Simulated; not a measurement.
# S4Nb2Sn2, r2SCAN: a self-consistent calculation at fixed positions

Program: an electronic-structure code (development build), plane waves with its own PAW datasets. The cell is strained, with displaced atoms. It was generated, and needn't be a real material.

## Input

Lengths are in Å, energies in eV and positions fractional. Keys for the starting density, mixing and convergence are left out.

```yaml
crystal:
  lattice:
    - [3.410823, -0.060603, -0.02803]
    - [-1.757895, 2.875291, -0.071953]
    - [-0.146473, -0.518731, 17.394522]
  atoms:
    - { symbol: S, position: [0.010931, 0.011133, 0.157999] }
    - { symbol: S, position: [0.99805, 0.020577, 0.656246] }
    - { symbol: S, position: [0.035825, 0.001473, 0.341601] }
    - { symbol: S, position: [0.974426, 0.987562, 0.842432] }
    - { symbol: Nb, position: [0.312587, 0.661898, 0.247734] }
    - { symbol: Nb, position: [0.664014, 0.334543, 0.745544] }
    - { symbol: Sn, position: [0.966995, 0.986823, 0.002383] }
    - { symbol: Sn, position: [0.975924, 0.986829, 0.499037] }
kpoints:
  mp_grid: { grid: [6, 6, 1], shift: [0.5, 0.0, 0.5] }
magnetization:
  spin_polarized: false
scf:
  occupations: { method: fermi_dirac, width: 0.1159 }
  lower_state_search: "off"
hamiltonian:
  pseudopotentials: { kind: paw }
  xc: r2scan
basis:
  ecutwfc: 500
```

## Result

- Free energy: -24835.0739 eV per cell, -3104.3842 eV per atom (its zero depends on the PAW datasets)
- Energy extrapolated to zero smearing: -24835.0180 eV per cell
- Valence electrons: 78
- k-points at the start of the run: 18
- Spin: not polarised

Electrons near each atom are the smooth valence density's integral over a sphere (radii in Å: S 1.32, Nb 1.40, Sn 1.40). The spheres may overlap, only waves up to 11 Å⁻¹ are summed, and the values aren't ionic charges.

| Atom | Electrons |
|---|---|
| S 1 | 5.55 |
| S 2 | 5.54 |
| S 3 | 5.47 |
| S 4 | 5.43 |
| Nb 5 | 11.43 |
| Nb 6 | 11.39 |
| Sn 7 | 12.08 |
| Sn 8 | 12.08 |

Long-wave Fourier components of the smooth valence density, as the integral over the cell of the density times exp(-iG·r), in electrons:

| h k l | d, Å | Re | Im |
|---|---|---|---|
| 0 0 1 | 17.369 | -0.20 | -0.34 |
| 0 0 2 | 8.684 | -6.60 | -1.26 |
| 0 0 3 | 5.790 | 0.41 | -0.47 |
| 0 0 4 | 4.342 | 28.0 | 1.05 |
| 0 0 5 | 3.474 | -0.46 | -1.09 |
| 1 -1 0 | 2.972 | 19.1 | 1.12 |
| 1 -1 1 | 2.937 | 10.2 | 1.42 |
| 1 -1 -1 | 2.921 | -10.1 | 0.37 |
| 0 0 6 | 2.895 | 12.5 | -1.92 |
| 1 0 0 | 2.876 | 19.2 | 2.05 |
| 1 0 -1 | 2.859 | 12.2 | 1.57 |
| 0 1 0 | 2.840 | 18.2 | 0.89 |
| 0 1 -1 | 2.830 | -10.7 | 0.50 |
| 1 -1 2 | 2.825 | 18.6 | 1.96 |

This state isn't known to be the ground state.
